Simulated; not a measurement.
# ZrB2, r2SCAN: a self-consistent calculation at fixed positions

Program: an electronic-structure code (development build), plane waves with its own PAW datasets. The cell is strained, with displaced atoms. It was generated, and needn't be a real material.

## Input

Lengths are in Å, energies in eV and positions fractional. Keys for the starting density, mixing and convergence are left out.

```yaml
crystal:
  lattice:
    - [1.647433, 2.786223, 0.001974]
    - [-1.635724, 2.779463, 0.009264]
    - [-0.008125, 0.007231, 3.647631]
  atoms:
    - { symbol: Zr, position: [0.012734, 0.989726, 0.013857] }
    - { symbol: B, position: [0.332898, 0.369696, 0.516356] }
    - { symbol: B, position: [0.684363, 0.674501, 0.514881] }
kpoints:
  mp_grid: { grid: [6, 6, 5], shift: [0.0, 0.0, 0.0] }
magnetization:
  spin_polarized: false
scf:
  occupations: { method: fermi_dirac, width: 0.0294 }
  lower_state_search: "off"
hamiltonian:
  pseudopotentials: { kind: paw }
  xc: r2scan
basis:
  ecutwfc: 500
```

## Result

- Free energy: -4511.0624 eV per cell, -1503.6875 eV per atom (its zero depends on the PAW datasets)
- Energy extrapolated to zero smearing: -4511.0613 eV per cell
- Valence electrons: 18
- k-points at the start of the run: 92
- Spin: not polarised

Electrons near each atom are the smooth valence density's integral over a sphere (radii in Å: Zr 1.40, B 1.15). The spheres may overlap, only waves up to 11 Å⁻¹ are summed, and the values aren't ionic charges.

| Atom | Electrons |
|---|---|
| Zr 1 | 10.17 |
| B 2 | 3.07 |
| B 3 | 3.07 |

Long-wave Fourier components of the smooth valence density, as its integral over the cell times exp(-iG·r), in electrons:

| h k l | d, Å | Re | Im |
|---|---|---|---|
| 0 0 1 | 3.648 | 3.70 | -0.28 |
| 1 0 0 | 2.833 | 4.29 | -0.38 |
| 0 1 0 | 2.823 | 3.96 | 0.57 |
| 1 1 0 | 2.783 | 4.18 | 0.16 |
| 1 0 -1 | 2.239 | 4.52 | 0.06 |
| 0 1 1 | 2.239 | 4.73 | -0.30 |
| 1 0 1 | 2.236 | 4.45 | -0.74 |
| 0 1 -1 | 2.226 | 4.64 | 0.53 |
| 1 1 1 | 2.217 | 4.41 | -0.59 |
| 1 1 -1 | 2.208 | 4.42 | 0.20 |
| 0 0 2 | 1.824 | 3.12 | -0.56 |
| 1 -1 0 | 1.642 | 2.14 | -0.24 |
| 2 1 0 | 1.618 | 2.00 | -0.22 |
| 1 2 0 | 1.612 | 1.98 | 0.01 |

This state isn't known to be the ground state.
